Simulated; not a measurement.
# Rh3Y, a composed functional: a self-consistent calculation at fixed positions

Program: an electronic-structure code (development build), plane waves with its own PAW datasets. The cell is a known structure type with other elements put in, at an estimated volume. It was generated, and needn't be a real material.

## Input

Lengths are in Å, energies in eV and positions fractional. Keys for the starting density, mixing and convergence are left out.

```yaml
crystal:
  lattice:
    - [4.136546, 0.0, 0.0]
    - [0.0, 4.136546, 0.0]
    - [0.0, 0.0, 4.136546]
  atoms:
    - { symbol: Rh, position: [0.0, 0.5, 0.5] }
    - { symbol: Rh, position: [0.5, 0.0, 0.5] }
    - { symbol: Rh, position: [0.5, 0.5, 0.0] }
    - { symbol: "Y", position: [0.0, 0.0, 0.0] }
kpoints:
  mp_grid: { grid: [4, 4, 4], shift: [0.0, 0.0, 0.0] }
magnetization:
  spin_polarized: false
scf:
  occupations: { method: fermi_dirac }
  lower_state_search: "off"
hamiltonian:
  pseudopotentials: { kind: paw }
  xc: { exchange: rpbe, correlation: none }
basis:
  ecutwfc: 420
```

## Result

- Free energy: -22839.3502 eV per cell, -5709.8376 eV per atom (its zero depends on the PAW datasets)
- Energy extrapolated to zero smearing: -22839.2806 eV per cell
- Valence electrons: 62
- k-points at the start of the run: 10
- Spin: not polarised

Electrons near each atom are the smooth valence density's integral over a sphere (radii in Å: Rh 1.40, Y 1.40). The spheres may overlap, only waves up to 11 Å⁻¹ are summed, and the values aren't ionic charges.

| Atom | Electrons |
|---|---|
| Rh 1 | 16.17 |
| Rh 2 | 16.17 |
| Rh 3 | 16.17 |
| Y 4 | 9.07 |

Long-wave Fourier components of the smooth valence density, as the integral over the cell of the density times exp(-iG·r), in electrons:

| h k l | d, Å | Re | Im |
|---|---|---|---|
| 0 0 1 | 4.136 | -6.05 | 0.00 |
| 0 1 0 | 4.136 | -6.05 | 0.00 |
| 1 0 0 | 4.136 | -6.05 | 0.00 |
| 0 1 1 | 2.925 | -5.38 | 0.00 |
| 0 1 -1 | 2.925 | -5.38 | 0.00 |
| 1 0 1 | 2.925 | -5.38 | 0.00 |
| 1 0 -1 | 2.925 | -5.38 | 0.00 |
| 1 1 0 | 2.925 | -5.38 | 0.00 |
| 1 -1 0 | 2.925 | -5.38 | 0.00 |
| 1 1 1 | 2.388 | 29.3 | 0.00 |
| 1 1 -1 | 2.388 | 29.3 | 0.00 |
| 1 -1 1 | 2.388 | 29.3 | 0.00 |
| 1 -1 -1 | 2.388 | 29.3 | 0.00 |
| 0 0 2 | 2.068 | 24.1 | 0.00 |

This state isn't known to be the ground state.
